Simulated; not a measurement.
# W2Zn2O8, r2SCAN with spin-orbit coupling: a self-consistent calculation at fixed positions

Program: an electronic-structure code (development build), plane waves with its own PAW datasets. The cell is a known structure type with other elements put in, at an estimated volume. It was generated, and needn't be a real material.

## Input

Lengths are in Å, energies in eV and positions fractional. Keys for the starting density, mixing and convergence are left out.

```yaml
crystal:
  lattice:
    - [4.757123, 0.0, 0.0]
    - [0.0, 5.810211, 0.0]
    - [-0.026915, 0.0, 4.957544]
  atoms:
    - { symbol: W, position: [0.0, 0.8119, 0.25] }
    - { symbol: W, position: [0.0, 0.1881, 0.75] }
    - { symbol: Zn, position: [0.5, 0.69182, 0.75] }
    - { symbol: Zn, position: [0.5, 0.30818, 0.25] }
    - { symbol: O, position: [0.2538, 0.6236, 0.4014] }
    - { symbol: O, position: [0.7462, 0.6236, 0.0986] }
    - { symbol: O, position: [0.7462, 0.3764, 0.5986] }
    - { symbol: O, position: [0.2538, 0.3764, 0.9014] }
    - { symbol: O, position: [0.7835, 0.895, 0.5603] }
    - { symbol: O, position: [0.2165, 0.895, 0.9397] }
    - { symbol: O, position: [0.2165, 0.105, 0.4397] }
    - { symbol: O, position: [0.7835, 0.105, 0.0603] }
kpoints:
  mp_grid: { grid: [4, 3, 4], shift: [0.5, 0.0, 0.0] }
magnetization:
  noncollinear: true
  spin_orbit: true
scf:
  occupations: { method: fermi_dirac }
hamiltonian:
  pseudopotentials: { kind: paw_fr }
  xc: r2scan
basis:
  ecutwfc: 500
```

## Result

- Free energy: -31946.1788 eV per cell, -2662.1816 eV per atom (its zero depends on the PAW datasets)
- Energy extrapolated to zero smearing: -31946.1788 eV per cell
- Valence electrons: 100
- k-points at the start of the run: 16
- Spin: spinor wavefunctions, with every site's spin moment under 0.01 μB

Electrons near each atom are the smooth valence density's integral over a sphere (radii in Å: W 1.40, Zn 1.40, O 0.95). The spheres may overlap, only waves up to 11 Å⁻¹ are summed, and the values aren't ionic charges.

| Atom | Electrons |
|---|---|
| W 1 | 13.47 |
| W 2 | 13.47 |
| Zn 3 | 11.31 |
| Zn 4 | 11.31 |
| O 5 | 5.79 |
| O 6 | 5.79 |
| O 7 | 5.79 |
| O 8 | 5.79 |
| O 9 | 5.80 |
| O 10 | 5.80 |
| O 11 | 5.80 |
| O 12 | 5.80 |

Long-wave Fourier components of the smooth valence density, as its integral over the cell times exp(-iG·r), in electrons:

| h k l | d, Å | Re | Im |
|---|---|---|---|
| 0 1 0 | 5.810 | 2.72 | 0.00 |
| 1 0 0 | 4.757 | 4.30 | 0.00 |
| 0 1 1 | 3.771 | 2.47 | 0.00 |
| 0 1 -1 | 3.771 | -2.47 | 0.00 |
| 1 1 0 | 3.681 | 16.6 | 0.00 |
| 1 -1 0 | 3.681 | 16.6 | 0.00 |
| 1 1 -1 | 2.961 | -27.6 | 0.00 |
| 1 -1 -1 | 2.961 | 27.6 | 0.00 |
| 1 1 1 | 2.949 | 27.1 | 0.00 |
| 1 -1 1 | 2.949 | -27.1 | 0.00 |
| 0 2 0 | 2.905 | -17.5 | 0.00 |
| 0 2 1 | 2.506 | 3.43 | 0.00 |
| 0 2 -1 | 2.506 | -3.43 | 0.00 |
| 1 2 0 | 2.479 | 3.97 | 0.00 |

This state isn't known to be the ground state.
